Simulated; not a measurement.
# In5YbRh, r2SCAN: a self-consistent calculation at fixed positions

Program: an electronic-structure code (development build), plane waves with its own PAW datasets. The cell matches entry 1536989 of the Crystallography Open Database, at 1.006 times its volume per atom.

## Input

Lengths are in Å, energies in eV and positions fractional. Keys for the starting density, mixing and convergence are left out.

```yaml
crystal:
  lattice:
    - [4.604021, 0.0, 0.0]
    - [0.0, 4.604021, 0.0]
    - [0.0, 0.0, 7.456287]
  atoms:
    - { symbol: In, position: [0.5, 0.5, 0.0] }
    - { symbol: Yb, position: [0.0, 0.0, 0.0] }
    - { symbol: Rh, position: [0.0, 0.0, 0.5] }
    - { symbol: In, position: [0.5, 0.0, 0.30078] }
    - { symbol: In, position: [0.0, 0.5, 0.30078] }
    - { symbol: In, position: [0.5, 0.0, 0.69922] }
    - { symbol: In, position: [0.0, 0.5, 0.69922] }
kpoints:
  mp_grid: { grid: [4, 4, 3], shift: [0.0, 0.0, 0.0] }
magnetization:
  spin_polarized: false
scf:
  occupations: { method: cold, width: 0.1118 }
  lower_state_search: standard
hamiltonian:
  pseudopotentials: { kind: paw }
  xc: r2scan
basis:
  ecutwfc: 500
```

## Result

- Free energy: -48283.7112 eV per cell, -6897.6730 eV per atom (its zero depends on the PAW datasets)
- Energy extrapolated to zero smearing: -48283.7134 eV per cell
- Valence electrons: 106
- k-points at the start of the run: 12
- Spin: not polarised

Electrons near each atom are the smooth valence density's integral over a sphere (radii in Å: In 1.40, Yb 1.40, Rh 1.40). The spheres may overlap, only waves up to 11 Å⁻¹ are summed, and the values aren't ionic charges.

| Atom | Electrons |
|---|---|
| In 1 | 11.51 |
| Yb 2 | 22.09 |
| Rh 3 | 16.39 |
| In 4 | 11.53 |
| In 5 | 11.53 |
| In 6 | 11.53 |
| In 7 | 11.53 |

Long-wave Fourier components of the smooth valence density, as its integral over the cell times exp(-iG·r), in electrons:

| h k l | d, Å | Re | Im |
|---|---|---|---|
| 0 0 1 | 7.456 | 3.54 | 0.00 |
| 0 1 0 | 4.604 | 23.8 | 0.00 |
| 1 0 0 | 4.604 | 23.8 | 0.00 |
| 0 1 1 | 3.917 | -3.42 | 0.00 |
| 0 1 -1 | 3.917 | -3.42 | 0.00 |
| 1 0 1 | 3.917 | -3.42 | 0.00 |
| 1 0 -1 | 3.917 | -3.42 | 0.00 |
| 0 0 2 | 3.728 | 11.3 | 0.00 |
| 1 1 0 | 3.256 | 4.34 | 0.00 |
| 1 -1 0 | 3.256 | 4.34 | 0.00 |
| 1 1 1 | 2.983 | 22.6 | 0.00 |
| 1 1 -1 | 2.983 | 22.6 | 0.00 |
| 1 -1 1 | 2.983 | 22.6 | 0.00 |
| 1 -1 -1 | 2.983 | 22.6 | 0.00 |

This state isn't known to be the ground state.
